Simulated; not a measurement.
# Zn2Mn4O8, PBE +U: a self-consistent calculation at fixed positions

Program: an electronic-structure code (development build), plane waves with its own PAW datasets. The cell is strained, with displaced atoms. It was generated, and needn't be a real material.

## Input

Lengths are in Å, energies in eV and positions fractional. Keys for the starting density, mixing and convergence are left out.

```yaml
crystal:
  lattice:
    - [-0.001383, 5.874977, 0.012986]
    - [5.832958, -0.001383, -0.000881]
    - [2.916499, 2.926317, -4.747712]
  atoms:
    - { symbol: Zn, position: [0.004222, 0.016751, 0.006196] }
    - { symbol: Zn, position: [0.766465, 0.25551, 0.494157] }
    - { symbol: Mn, position: [0.876803, 0.630849, 0.753603] }
    - { symbol: Mn, position: [0.367123, 0.604256, 0.262392] }
    - { symbol: Mn, position: [0.380416, 0.610478, 0.738767] }
    - { symbol: Mn, position: [0.393123, 0.122621, 0.233801] }
    - { symbol: O, position: [0.594841, 0.376801, 0.243708] }
    - { symbol: O, position: [0.147739, 0.414427, 0.717603] }
    - { symbol: O, position: [0.167425, 0.398002, 0.224768] }
    - { symbol: O, position: [0.115879, 0.835198, 0.73903] }
    - { symbol: O, position: [0.128556, 0.880206, 0.259551] }
    - { symbol: O, position: [0.607454, 0.373247, 0.783254] }
    - { symbol: O, position: [0.602839, 0.862617, 0.279337] }
    - { symbol: O, position: [0.596481, 0.832935, 0.793631] }
kpoints:
  mp_grid: { grid: [4, 4, 4], shift: [0.5, 0.0, 0.5] }
magnetization:
  spin_polarized: true
scf:
  occupations: { method: fermi_dirac }
hamiltonian:
  pseudopotentials: { kind: paw }
  xc: pbe
  hubbard:
    projectors: all-electron-ortho-atomic
    sites: [{ species: Mn, l: d, u_eff: 5.85 }]
basis:
  ecutwfc: 420
```

## Result

- Free energy: -26765.1487 eV per cell, -1911.7963 eV per atom (its zero depends on the PAW datasets)
- Energy extrapolated to zero smearing: -26765.1474 eV per cell
- Valence electrons: 132
- k-points at the start of the run: 32
- Spin: collinear
- Total spin moment of the cell: about 0.0 μB

Electrons near each atom are the smooth valence density's integral over a sphere (radii in Å: Zn 1.40, Mn 1.40, O 0.95). The spheres may overlap, only waves up to 11 Å⁻¹ are summed, and the values aren't ionic charges. The spin moments are the program's own, from other spheres that don't overlap.

| Atom | Electrons | Spin moment, μB |
|---|---|---|
| Zn 1 | 11.51 | 0.00 |
| Zn 2 | 11.27 | 0.00 |
| Mn 3 | 14.85 | -3.28 |
| Mn 4 | 14.86 | -3.36 |
| Mn 5 | 14.81 | 3.40 |
| Mn 6 | 14.69 | 3.51 |
| O 7 | 5.72 | -0.04 |
| O 8 | 5.74 | -0.03 |
| O 9 | 5.71 | 0.02 |
| O 10 | 5.72 | 0.02 |
| O 11 | 5.68 | -0.04 |
| O 12 | 5.71 | 0.03 |
| O 13 | 5.68 | 0.02 |
| O 14 | 5.65 | -0.04 |

Long-wave Fourier components of the smooth valence density, as the integral over the cell of the density times exp(-iG·r), in electrons:

| h k l | d, Å | Re | Im |
|---|---|---|---|
| 1 0 0 | 5.008 | -11.2 | -11.0 |
| 1 0 1 | 4.988 | -10.4 | 10.9 |
| 0 1 1 | 4.973 | -9.13 | -13.5 |
| 0 1 0 | 4.971 | -13.2 | 8.59 |
| 0 0 1 | 4.754 | 0.58 | -0.95 |
| 1 -1 0 | 4.140 | 2.05 | 1.49 |
| 1 1 1 | 4.138 | -1.16 | -0.90 |
| 1 -1 -1 | 3.127 | 17.0 | -3.36 |
| 1 1 0 | 3.126 | 17.7 | 4.88 |
| 1 -1 1 | 3.117 | 17.5 | -2.84 |
| 1 1 2 | 3.117 | 17.7 | -7.09 |
| 2 0 1 | 2.938 | 17.0 | -2.05 |
| 0 2 1 | 2.917 | 17.2 | -6.53 |
| 1 0 -1 | 2.794 | 19.6 | -20.9 |

This state isn't known to be the ground state.
